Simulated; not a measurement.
# Co2B6V2, r2SCAN: a self-consistent calculation at fixed positions

Program: an electronic-structure code (development build), plane waves with its own PAW datasets. The cell is strained, with displaced atoms. It was generated, and needn't be a real material.

## Input

Lengths are in Å, energies in eV and positions fractional. Keys for the starting density, mixing and convergence are left out.

```yaml
crystal:
  lattice:
    - [2.845247, -0.072115, 0.014894]
    - [1.630785, -8.530302, 0.079169]
    - [-0.0146, 0.024357, -3.087202]
  atoms:
    - { symbol: Co, position: [0.207498, 0.591696, 0.738713] }
    - { symbol: Co, position: [0.799081, 0.410072, 0.248581] }
    - { symbol: B, position: [0.653229, 0.69669, 0.750743] }
    - { symbol: B, position: [0.344218, 0.308933, 0.253381] }
    - { symbol: V, position: [0.936441, 0.144798, 0.762431] }
    - { symbol: V, position: [0.073742, 0.854441, 0.25363] }
    - { symbol: B, position: [0.324806, 0.352207, 0.751888] }
    - { symbol: B, position: [0.658683, 0.654489, 0.245435] }
    - { symbol: B, position: [0.525423, 0.953564, 0.749029] }
    - { symbol: B, position: [0.476285, 0.051612, 0.251445] }
kpoints:
  mp_grid: { grid: [6, 2, 6], shift: [0.5, 0.5, 0.0] }
magnetization:
  spin_polarized: false
scf:
  occupations: { method: gaussian, width: 0.1095 }
  lower_state_search: "off"
hamiltonian:
  pseudopotentials: { kind: paw }
  xc: r2scan
basis:
  ecutwfc: 500
```

## Result

- Free energy: -17036.6594 eV per cell, -1703.6659 eV per atom (its zero depends on the PAW datasets)
- Energy extrapolated to zero smearing: -17036.6500 eV per cell
- Valence electrons: 78
- k-points at the start of the run: 36
- Spin: not polarised

Electrons near each atom are the smooth valence density's integral over a sphere (radii in Å: Co 1.39, B 1.15, V 1.40). The spheres may overlap, only waves up to 11 Å⁻¹ are summed, and the values aren't ionic charges.

| Atom | Electrons |
|---|---|
| Co 1 | 18.43 |
| Co 2 | 18.47 |
| B 3 | 4.59 |
| B 4 | 4.69 |
| V 5 | 12.99 |
| V 6 | 12.99 |
| B 7 | 3.76 |
| B 8 | 3.77 |
| B 9 | 3.46 |
| B 10 | 3.45 |

Long-wave Fourier components of the smooth valence density, as its integral over the cell times exp(-iG·r), in electrons:

| h k l | d, Å | Re | Im |
|---|---|---|---|
| 0 1 0 | 8.485 | -12.3 | 0.20 |
| 0 2 0 | 4.243 | 5.84 | -0.10 |
| 0 0 1 | 3.087 | -0.31 | -0.06 |
| 0 1 -1 | 2.916 | 2.62 | -1.28 |
| 0 1 1 | 2.886 | -0.87 | -1.01 |
| 0 3 0 | 2.829 | -4.69 | -0.55 |
| 1 1 0 | 2.826 | 15.9 | -0.58 |
| 1 0 0 | 2.781 | 16.1 | -0.68 |
| 1 2 0 | 2.592 | -12.5 | 0.53 |
| 0 2 -1 | 2.515 | -33.5 | 0.17 |
| 1 -1 0 | 2.491 | -11.7 | 0.34 |
| 0 2 1 | 2.477 | 32.3 | 0.00 |
| 1 3 0 | 2.235 | 9.72 | -0.48 |
| 1 -2 0 | 2.128 | 10.3 | -0.04 |

This state isn't known to be the ground state.
